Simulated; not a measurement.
# Zr2, r2SCAN: a self-consistent calculation at fixed positions

Program: an electronic-structure code (development build), plane waves with its own PAW datasets. The system is an isolated atom, molecule or cluster in a periodic box.

## Input

Lengths are in Å, energies in eV and positions fractional. Keys for the starting density, mixing and convergence are left out.

```yaml
crystal:
  lattice:
    - [11.357999, 0.0, 0.0]
    - [0.0, 9.55348, 0.0]
    - [0.0, 0.0, 14.27237]
  atoms:
    - { symbol: Zr, position: [0.646938, 0.574596, 0.742267] }
    - { symbol: Zr, position: [0.869743, 0.523233, 0.533031] }
kpoints:
  mp_grid: { grid: [1, 1, 1], shift: [0.0, 0.0, 0.0] }
magnetization:
  spin_polarized: false
scf:
  occupations: { method: fermi_dirac, width: 0.0245 }
  lower_state_search: "off"
hamiltonian:
  pseudopotentials: { kind: paw }
  xc: r2scan
basis:
  ecutwfc: 500
```

## Result

- Free energy: -8376.4546 eV per cell, -4188.2273 eV per atom (its zero depends on the PAW datasets)
- Energy extrapolated to zero smearing: -8376.4400 eV per cell
- Valence electrons: 24
- k-points at the start of the run: 1
- Spin: not polarised

Electrons near each atom are the smooth valence density's integral over a sphere (radii in Å: Zr 1.40). The spheres may overlap, only waves up to 11 Å⁻¹ are summed, and the values aren't ionic charges.

| Atom | Electrons |
|---|---|
| Zr 1 | 9.67 |
| Zr 2 | 9.67 |

Long-wave Fourier components of the smooth valence density, as its integral over the cell times exp(-iG·r), in electrons:

| h k l | d, Å | Re | Im |
|---|---|---|---|
| 0 0 1 | 14.272 | -11.8 | 13.9 |
| 1 0 0 | 11.358 | 0.90 | 17.2 |
| 0 1 0 | 9.553 | -20.4 | 6.48 |
| 1 0 1 | 8.887 | -17.0 | -13.0 |
| 1 0 -1 | 8.887 | 3.47 | -3.28 |
| 0 1 1 | 7.939 | 5.58 | -13.2 |
| 0 1 -1 | 7.939 | 15.6 | 9.71 |
| 1 1 0 | 7.311 | -6.17 | -16.4 |
| 1 -1 0 | 7.311 | 3.38 | -13.0 |
| 0 0 2 | 7.136 | -0.85 | -5.29 |
| 1 1 1 | 6.507 | 18.2 | 6.58 |
| 1 1 -1 | 6.507 | -3.58 | 6.48 |
| 1 -1 1 | 6.507 | 11.0 | 15.7 |
| 1 -1 -1 | 6.507 | -1.14 | 0.55 |

This state isn't known to be the ground state.
